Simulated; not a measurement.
# Ba6P4, PBE: a self-consistent calculation at fixed positions

Program: an electronic-structure code (development build), plane waves with its own PAW datasets. The cell is a known structure type with other elements put in, at an estimated volume. It was generated, and needn't be a real material.

## Input

Lengths are in Å, energies in eV and positions fractional. Keys for the starting density, mixing and convergence are left out.

```yaml
crystal:
  lattice:
    - [7.259576, 0.0, 0.0]
    - [0.0, 7.259576, 0.0]
    - [0.0, 0.0, 7.259576]
  atoms:
    - { symbol: Ba, position: [0.0, 0.5, 0.5] }
    - { symbol: Ba, position: [0.0, 0.5, 0.0] }
    - { symbol: Ba, position: [0.5, 0.0, 0.5] }
    - { symbol: Ba, position: [0.0, 0.0, 0.5] }
    - { symbol: Ba, position: [0.5, 0.0, 0.0] }
    - { symbol: Ba, position: [0.5, 0.5, 0.0] }
    - { symbol: P, position: [0.25, 0.25, 0.25] }
    - { symbol: P, position: [0.25, 0.75, 0.75] }
    - { symbol: P, position: [0.75, 0.75, 0.25] }
    - { symbol: P, position: [0.75, 0.25, 0.75] }
kpoints:
  mp_grid: { grid: [3, 3, 3], shift: [0.0, 0.0, 0.0] }
magnetization:
  spin_polarized: false
scf:
  occupations: { method: gaussian, width: 0.2781 }
  lower_state_search: "off"
hamiltonian:
  pseudopotentials: { kind: paw }
  xc: pbe
basis:
  ecutwfc: 420
```

## Result

- Free energy: -38727.6606 eV per cell, -3872.7661 eV per atom (its zero depends on the PAW datasets)
- Energy extrapolated to zero smearing: -38727.6586 eV per cell
- Valence electrons: 80
- k-points at the start of the run: 4
- Spin: not polarised

Electrons near each atom are the smooth valence density's integral over a sphere (radii in Å: Ba 1.40, P 1.39). The spheres may overlap, only waves up to 11 Å⁻¹ are summed, and the values aren't ionic charges.

| Atom | Electrons |
|---|---|
| Ba 1 | 7.43 |
| Ba 2 | 7.43 |
| Ba 3 | 7.43 |
| Ba 4 | 7.43 |
| Ba 5 | 7.43 |
| Ba 6 | 7.43 |
| P 7 | 4.45 |
| P 8 | 4.45 |
| P 9 | 4.45 |
| P 10 | 4.45 |

Long-wave Fourier components of the smooth valence density, as its integral over the cell times exp(-iG·r), in electrons:

| h k l | d, Å | Re | Im |
|---|---|---|---|
| 0 1 1 | 5.133 | -12.9 | 0.00 |
| 0 1 -1 | 5.133 | -12.9 | 0.00 |
| 1 0 1 | 5.133 | -12.9 | 0.00 |
| 1 0 -1 | 5.133 | -12.9 | 0.00 |
| 1 1 0 | 5.133 | -12.9 | 0.00 |
| 1 -1 0 | 5.133 | -12.9 | 0.00 |
| 1 1 1 | 4.191 | 0.00 | 13.2 |
| 1 1 -1 | 4.191 | 0.00 | -13.2 |
| 1 -1 1 | 4.191 | 0.00 | -13.2 |
| 1 -1 -1 | 4.191 | 0.00 | 13.2 |
| 0 0 2 | 3.630 | 17.3 | 0.00 |
| 0 2 0 | 3.630 | 17.3 | 0.00 |
| 2 0 0 | 3.630 | 17.3 | 0.00 |
| 1 1 2 | 2.964 | -6.64 | 0.00 |

This state isn't known to be the ground state.
